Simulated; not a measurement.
# I2Bi2Cd2Se4, r2SCAN: a self-consistent calculation at fixed positions

Program: an electronic-structure code (development build), plane waves with its own PAW datasets. The cell is a crystal's, with a point defect. It was generated, and needn't be a real material.

## Input

Lengths are in Å, energies in eV and positions fractional. Keys for the starting density, mixing and convergence are left out.

```yaml
crystal:
  lattice:
    - [0.043577, 4.231303, -0.011297]
    - [6.987568, -2.044656, 0.078747]
    - [0.051587, 0.029093, -10.225691]
  atoms:
    - { symbol: I, position: [0.276976, 0.542857, 0.312428] }
    - { symbol: Bi, position: [0.704927, 0.421704, 0.685383] }
    - { symbol: Cd, position: [0.001234, 0.990549, 0.495583] }
    - { symbol: Cd, position: [0.019743, 0.028353, 0.987826] }
    - { symbol: Bi, position: [0.356626, 0.730155, 0.929732] }
    - { symbol: I, position: [0.632517, 0.278625, 0.065873] }
    - { symbol: Se, position: [0.963085, 0.839499, 0.258535] }
    - { symbol: Se, position: [0.078011, 0.159936, 0.739248] }
    - { symbol: Se, position: [0.338014, 0.721664, 0.552921] }
    - { symbol: Se, position: [0.581022, 0.278841, 0.436899] }
kpoints:
  mp_grid: { grid: [5, 3, 2], shift: [0.0, 0.0, 0.0] }
magnetization:
  spin_polarized: false
scf:
  occupations: { method: gaussian, width: 0.0179 }
  lower_state_search: "off"
hamiltonian:
  pseudopotentials: { kind: paw }
  xc: r2scan
basis:
  ecutwfc: 500
```

## Result

- Free energy: -78327.0680 eV per cell, -7832.7068 eV per atom (its zero depends on the PAW datasets)
- Energy extrapolated to zero smearing: -78327.0671 eV per cell
- Valence electrons: 168
- k-points at the start of the run: 16
- Spin: not polarised

Electrons near each atom are the smooth valence density's integral over a sphere (radii in Å: I 1.40, Bi 1.40, Cd 1.40, Se 1.40). The spheres may overlap, only waves up to 11 Å⁻¹ are summed, and the values aren't ionic charges.

| Atom | Electrons |
|---|---|
| I 1 | 14.92 |
| Bi 2 | 12.62 |
| Cd 3 | 18.63 |
| Cd 4 | 18.70 |
| Bi 5 | 12.70 |
| I 6 | 15.10 |
| Se 7 | 14.86 |
| Se 8 | 15.01 |
| Se 9 | 14.89 |
| Se 10 | 14.93 |

Long-wave Fourier components of the smooth valence density, as its integral over the cell times exp(-iG·r), in electrons:

| h k l | d, Å | Re | Im |
|---|---|---|---|
| 0 0 1 | 10.226 | -14.9 | -2.54 |
| 0 1 0 | 7.008 | 16.5 | -6.21 |
| 0 1 -1 | 5.796 | -2.82 | -9.94 |
| 0 1 1 | 5.766 | 21.5 | -1.19 |
| 0 0 2 | 5.113 | 26.2 | 4.60 |
| 0 1 -2 | 4.141 | 35.0 | -3.29 |
| 0 1 2 | 4.120 | 18.3 | -0.23 |
| 1 0 0 | 4.073 | 17.6 | -11.0 |
| 1 -1 0 | 4.027 | 20.0 | -6.71 |
| 1 0 1 | 3.789 | 5.65 | 6.74 |
| 1 0 -1 | 3.779 | 1.39 | 3.21 |
| 1 -1 1 | 3.756 | -9.74 | 2.16 |
| 1 -1 -1 | 3.738 | 8.89 | 1.03 |
| 0 2 0 | 3.504 | -8.90 | 0.21 |

This state isn't known to be the ground state.
